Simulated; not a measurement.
# C4Nd2, PBE +U: a self-consistent calculation at fixed positions

Program: an electronic-structure code (development build), plane waves with its own PAW datasets. The cell matches entry 1528323 of the Crystallography Open Database, at 0.993 times its volume per atom.

## Input

Lengths are in Å, energies in eV and positions fractional. Keys for the starting density, mixing and convergence are left out.

```yaml
crystal:
  lattice:
    - [0.0, 0.0, 6.37513105]
    - [3.81111121, 0.0, 0.0]
    - [0.0, 3.81111121, 0.0]
  atoms:
    - { symbol: C, position: [0.399, 0.0, 0.0] }
    - { symbol: C, position: [0.899, 0.5, 0.5] }
    - { symbol: C, position: [0.101, 0.5, 0.5] }
    - { symbol: C, position: [0.601, 0.0, 0.0] }
    - { symbol: Nd, position: [0.0, 0.0, 0.0] }
    - { symbol: Nd, position: [0.5, 0.5, 0.5] }
kpoints:
  mp_grid: { grid: [3, 5, 5], shift: [0.0, 0.5, 0.5] }
magnetization:
  spin_polarized: true
scf:
  occupations: { method: fermi_dirac }
hamiltonian:
  pseudopotentials: { kind: paw }
  xc: pbe
  hubbard:
    projectors: all-electron-ortho-atomic
    sites: [{ species: Nd, l: f, u_eff: 3.59 }]
basis:
  ecutwfc: 420
```

## Result

- Free energy: -15665.4777 eV per cell, -2610.9130 eV per atom (its zero depends on the PAW datasets)
- Energy extrapolated to zero smearing: -15665.4445 eV per cell
- Valence electrons: 44
- k-points at the start of the run: 38 (the crystal's symmetry wasn't imposed)
- Spin: collinear
- Total spin moment of the cell: about 6.4 μB

Electrons near each atom are the smooth valence density's integral over a sphere (radii in Å: C 1.06, Nd 1.40). The spheres may overlap, only waves up to 11 Å⁻¹ are summed, and the values aren't ionic charges. The spin moments are the program's own, from other spheres that don't overlap.

| Atom | Electrons | Spin moment, μB |
|---|---|---|
| C 1 | 4.24 | -0.01 |
| C 2 | 4.24 | -0.01 |
| C 3 | 4.24 | -0.01 |
| C 4 | 4.24 | -0.01 |
| Nd 5 | 11.49 | 2.98 |
| Nd 6 | 11.49 | 2.98 |

Long-wave Fourier components of the smooth valence density, as its integral over the cell times exp(-iG·r), in electrons:

| h k l | d, Å | Re | Im |
|---|---|---|---|
| 1 0 1 | 3.271 | 6.16 | 0.00 |
| 1 0 -1 | 3.271 | 6.16 | 0.00 |
| 1 1 0 | 3.271 | 6.16 | 0.00 |
| 1 -1 0 | 3.271 | 6.16 | 0.00 |
| 2 0 0 | 3.188 | 16.5 | 0.00 |
| 0 1 1 | 2.695 | 19.9 | 0.00 |
| 0 1 -1 | 2.695 | 19.9 | 0.00 |
| 2 1 1 | 2.058 | 8.30 | 0.00 |
| 2 1 -1 | 2.058 | 8.30 | 0.00 |
| 2 -1 1 | 2.058 | 8.30 | 0.00 |
| 2 -1 -1 | 2.058 | 8.30 | 0.00 |
| 0 0 2 | 1.906 | 9.91 | 0.00 |
| 0 2 0 | 1.906 | 9.91 | 0.00 |
| 3 0 1 | 1.856 | 6.25 | 0.00 |

This state isn't known to be the ground state. An open f shell has many self-consistent states, and a run often ends in a higher one.
